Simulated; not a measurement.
# Ni6Al2, r2SCAN: a self-consistent calculation at fixed positions

Program: an electronic-structure code (development build), plane waves with its own PAW datasets. The cell is a known structure type with other elements put in, at an estimated volume. It was generated, and needn't be a real material.

## Input

Lengths are in Å, energies in eV and positions fractional. Keys for the starting density, mixing and convergence are left out.

```yaml
crystal:
  lattice:
    - [4.53188, 0.0, 0.0]
    - [0.0, 4.53188, 0.0]
    - [0.0, 0.0, 4.53188]
  atoms:
    - { symbol: Ni, position: [0.25, 0.0, 0.5], spin: 2.0 }
    - { symbol: Ni, position: [0.5, 0.75, 0.0], spin: 2.0 }
    - { symbol: Ni, position: [0.75, 0.0, 0.5], spin: 2.0 }
    - { symbol: Ni, position: [0.5, 0.25, 0.0], spin: 2.0 }
    - { symbol: Ni, position: [0.0, 0.5, 0.75], spin: 2.0 }
    - { symbol: Ni, position: [0.0, 0.5, 0.25], spin: 2.0 }
    - { symbol: Al, position: [0.0, 0.0, 0.0], spin: 0.0 }
    - { symbol: Al, position: [0.5, 0.5, 0.5], spin: 0.0 }
kpoints:
  mp_grid: { grid: [4, 4, 4], shift: [0.5, 0.5, 0.5] }
magnetization:
  spin_polarized: true
scf:
  occupations: { method: fermi_dirac }
hamiltonian:
  pseudopotentials: { kind: paw }
  xc: r2scan
basis:
  ecutwfc: 500
```

## Result

- Free energy: -36154.4238 eV per cell, -4519.3030 eV per atom (its zero depends on the PAW datasets)
- Energy extrapolated to zero smearing: -36154.2921 eV per cell
- Valence electrons: 114
- k-points at the start of the run: 4
- Spin: collinear
- Total spin moment of the cell: about 1.4 μB

Electrons near each atom are the smooth valence density's integral over a sphere (radii in Å: Ni 1.38, Al 1.40). The spheres may overlap, only waves up to 11 Å⁻¹ are summed, and the values aren't ionic charges. The spin moments are the program's own, from other spheres that don't overlap.

| Atom | Electrons | Spin moment, μB |
|---|---|---|
| Ni 1 | 17.93 | 0.26 |
| Ni 2 | 17.93 | 0.26 |
| Ni 3 | 17.93 | 0.26 |
| Ni 4 | 17.93 | 0.26 |
| Ni 5 | 17.93 | 0.26 |
| Ni 6 | 17.93 | 0.26 |
| Al 7 | 2.63 | -0.01 |
| Al 8 | 2.63 | -0.01 |

Long-wave Fourier components of the smooth valence density, as its integral over the cell times exp(-iG·r), in electrons:

| h k l | d, Å | Re | Im |
|---|---|---|---|
| 0 1 1 | 3.204 | -26.8 | 0.00 |
| 0 1 -1 | 3.204 | -26.8 | 0.00 |
| 1 0 1 | 3.204 | -26.8 | 0.00 |
| 1 0 -1 | 3.204 | -26.8 | 0.00 |
| 1 1 0 | 3.204 | -26.8 | 0.00 |
| 1 -1 0 | 3.204 | -26.8 | 0.00 |
| 0 0 2 | 2.266 | 23.0 | 0.00 |
| 0 2 0 | 2.266 | 23.0 | 0.00 |
| 2 0 0 | 2.266 | 23.0 | 0.00 |
| 0 1 2 | 2.027 | 42.3 | 0.00 |
| 0 1 -2 | 2.027 | 42.3 | 0.00 |
| 0 2 1 | 2.027 | -42.3 | 0.00 |
| 0 2 -1 | 2.027 | -42.3 | 0.00 |
| 1 0 2 | 2.027 | -42.3 | 0.00 |

This state isn't known to be the ground state.
